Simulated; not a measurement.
# Ag4Eu2, PBE +U: a self-consistent calculation at fixed positions

Program: an electronic-structure code (development build), plane waves with its own PAW datasets. The cell matches entry 1509793 of the Crystallography Open Database, at 1.030 times its volume per atom.

## Input

Lengths are in Å, energies in eV and positions fractional. Keys for the starting density, mixing and convergence are left out.

```yaml
crystal:
  lattice:
    - [-2.4003571, 3.78158509, 4.12297819]
    - [2.4003571, -3.78158509, 4.12297819]
    - [2.4003571, 3.78158509, -4.12297819]
  atoms:
    - { symbol: Ag, position: [0.89, 0.33, 0.56] }
    - { symbol: Ag, position: [0.27, 0.33, 0.94] }
    - { symbol: Ag, position: [0.11, 0.67, 0.44] }
    - { symbol: Ag, position: [0.73, 0.67, 0.06] }
    - { symbol: Eu, position: [0.29, 0.04, 0.25] }
    - { symbol: Eu, position: [0.71, 0.96, 0.75] }
kpoints:
  mp_grid: { grid: [3, 4, 5], shift: [0.5, 0.0, 0.5] }
magnetization:
  spin_polarized: true
scf:
  occupations: { method: fermi_dirac, width: 0.0509 }
hamiltonian:
  pseudopotentials: { kind: paw }
  xc: pbe
  hubbard: { projectors: atomic, sites: [{ species: Eu, l: f, u_eff: 2.7 }] }
basis:
  ecutwfc: 420
```

## Result

- Free energy: -47896.7480 eV per cell, -7982.7913 eV per atom (its zero depends on the PAW datasets)
- Energy extrapolated to zero smearing: -47896.7387 eV per cell
- Valence electrons: 110
- k-points at the start of the run: 31
- Spin: collinear
- Total spin moment of the cell: about 14.2 μB

Electrons near each atom are the smooth valence density's integral over a sphere (radii in Å: Ag 1.40, Eu 1.40). The spheres may overlap, only waves up to 11 Å⁻¹ are summed, and the values aren't ionic charges. The spin moments are the program's own, from other spheres that don't overlap.

| Atom | Electrons | Spin moment, μB |
|---|---|---|
| Ag 1 | 18.09 | 0.00 |
| Ag 2 | 18.09 | -0.01 |
| Ag 3 | 18.09 | 0.00 |
| Ag 4 | 18.09 | -0.01 |
| Eu 5 | 14.80 | 6.91 |
| Eu 6 | 14.80 | 6.91 |

Long-wave Fourier components of the smooth valence density, as its integral over the cell times exp(-iG·r), in electrons:

| h k l | d, Å | Re | Im |
|---|---|---|---|
| 0 1 -1 | 5.574 | -14.7 | 0.00 |
| 1 0 0 | 5.574 | 14.7 | 0.00 |
| 1 0 -1 | 4.149 | -5.62 | 0.00 |
| 0 1 0 | 4.149 | -5.60 | 0.00 |
| 1 1 -1 | 4.123 | -11.1 | 0.00 |
| 1 -1 1 | 3.782 | 19.3 | 0.00 |
| 1 1 0 | 2.890 | -24.3 | 0.00 |
| 1 1 -2 | 2.890 | 24.3 | 0.00 |
| 2 0 -1 | 2.890 | -24.3 | 0.00 |
| 0 2 -1 | 2.890 | 24.3 | 0.00 |
| 0 1 -2 | 2.795 | -34.6 | 0.00 |
| 1 0 1 | 2.795 | -34.5 | 0.00 |
| 1 -2 1 | 2.795 | -34.5 | 0.00 |
| 2 -1 0 | 2.795 | -34.6 | 0.00 |

This state isn't known to be the ground state.
